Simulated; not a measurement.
# Au4Ba2P8, a composed functional: a self-consistent calculation at fixed positions

Program: an electronic-structure code (development build), plane waves with its own PAW datasets. The cell is strained, with displaced atoms. It was generated, and needn't be a real material.

## Input

Lengths are in Å, energies in eV and positions fractional. Keys for the starting density, mixing and convergence are left out.

```yaml
crystal:
  lattice:
    - [-3.32487, 4.510032, -0.017445]
    - [3.367536, -0.011617, 11.295298]
    - [3.245458, 4.451665, 0.031706]
  atoms:
    - { symbol: Au, position: [0.27605, 0.573005, 0.97681] }
    - { symbol: Au, position: [0.963902, 0.921327, 0.286012] }
    - { symbol: Au, position: [0.714991, 0.42231, 0.025603] }
    - { symbol: Au, position: [0.031867, 0.069045, 0.694338] }
    - { symbol: Ba, position: [0.134029, 0.250157, 0.118538] }
    - { symbol: Ba, position: [0.891655, 0.751488, 0.871635] }
    - { symbol: P, position: [0.129329, 0.589639, 0.390598] }
    - { symbol: P, position: [0.450949, 0.594471, 0.51832] }
    - { symbol: P, position: [0.51189, 0.911555, 0.477929] }
    - { symbol: P, position: [0.399596, 0.899467, 0.12476] }
    - { symbol: P, position: [0.847076, 0.406739, 0.611725] }
    - { symbol: P, position: [0.518732, 0.417263, 0.502393] }
    - { symbol: P, position: [0.493766, 0.088225, 0.506944] }
    - { symbol: P, position: [0.589422, 0.093573, 0.856782] }
kpoints:
  mp_grid: { grid: [4, 2, 4], shift: [0.5, 0.5, 0.0] }
magnetization:
  spin_polarized: false
scf:
  occupations: { method: cold, width: 0.1522 }
  lower_state_search: "off"
hamiltonian:
  pseudopotentials: { kind: paw }
  xc: { exchange: { slater: 0.72, pbe: 0.28 }, correlation: lda }
basis:
  ecutwfc: 420
```

## Result

- Free energy: -69487.6252 eV per cell, -4963.4018 eV per atom (its zero depends on the PAW datasets)
- Energy extrapolated to zero smearing: -69487.6252 eV per cell
- Valence electrons: 136
- k-points at the start of the run: 16
- Spin: not polarised

Electrons near each atom are the smooth valence density's integral over a sphere (radii in Å: Au 1.40, Ba 1.40, P 1.39). The spheres may overlap, only waves up to 11 Å⁻¹ are summed, and the values aren't ionic charges.

| Atom | Electrons |
|---|---|
| Au 1 | 18.06 |
| Au 2 | 17.94 |
| Au 3 | 18.00 |
| Au 4 | 17.90 |
| Ba 5 | 7.31 |
| Ba 6 | 7.31 |
| P 7 | 4.95 |
| P 8 | 4.90 |
| P 9 | 4.81 |
| P 10 | 4.61 |
| P 11 | 4.96 |
| P 12 | 4.81 |
| P 13 | 4.86 |
| P 14 | 4.65 |

Long-wave Fourier components of the smooth valence density, as its integral over the cell times exp(-iG·r), in electrons:

| h k l | d, Å | Re | Im |
|---|---|---|---|
| 0 1 0 | 11.270 | 0.05 | 0.88 |
| 0 2 0 | 5.635 | 37.0 | 1.86 |
| 1 -1 0 | 5.211 | 16.5 | -1.08 |
| 1 0 0 | 5.188 | 19.1 | -0.93 |
| 0 1 1 | 5.132 | -19.6 | -0.22 |
| 0 0 1 | 5.101 | 16.8 | -0.08 |
| 1 0 1 | 4.480 | -2.78 | -0.82 |
| 1 -2 0 | 4.375 | 32.1 | -0.37 |
| 1 1 0 | 4.334 | 31.5 | 2.72 |
| 0 2 1 | 4.334 | 26.0 | 3.20 |
| 0 1 -1 | 4.278 | -34.1 | 0.23 |
| 1 1 1 | 4.168 | 12.9 | 2.17 |
| 1 -1 1 | 4.159 | -14.4 | -1.35 |
| 0 3 0 | 3.757 | 0.12 | 0.12 |

This state isn't known to be the ground state.
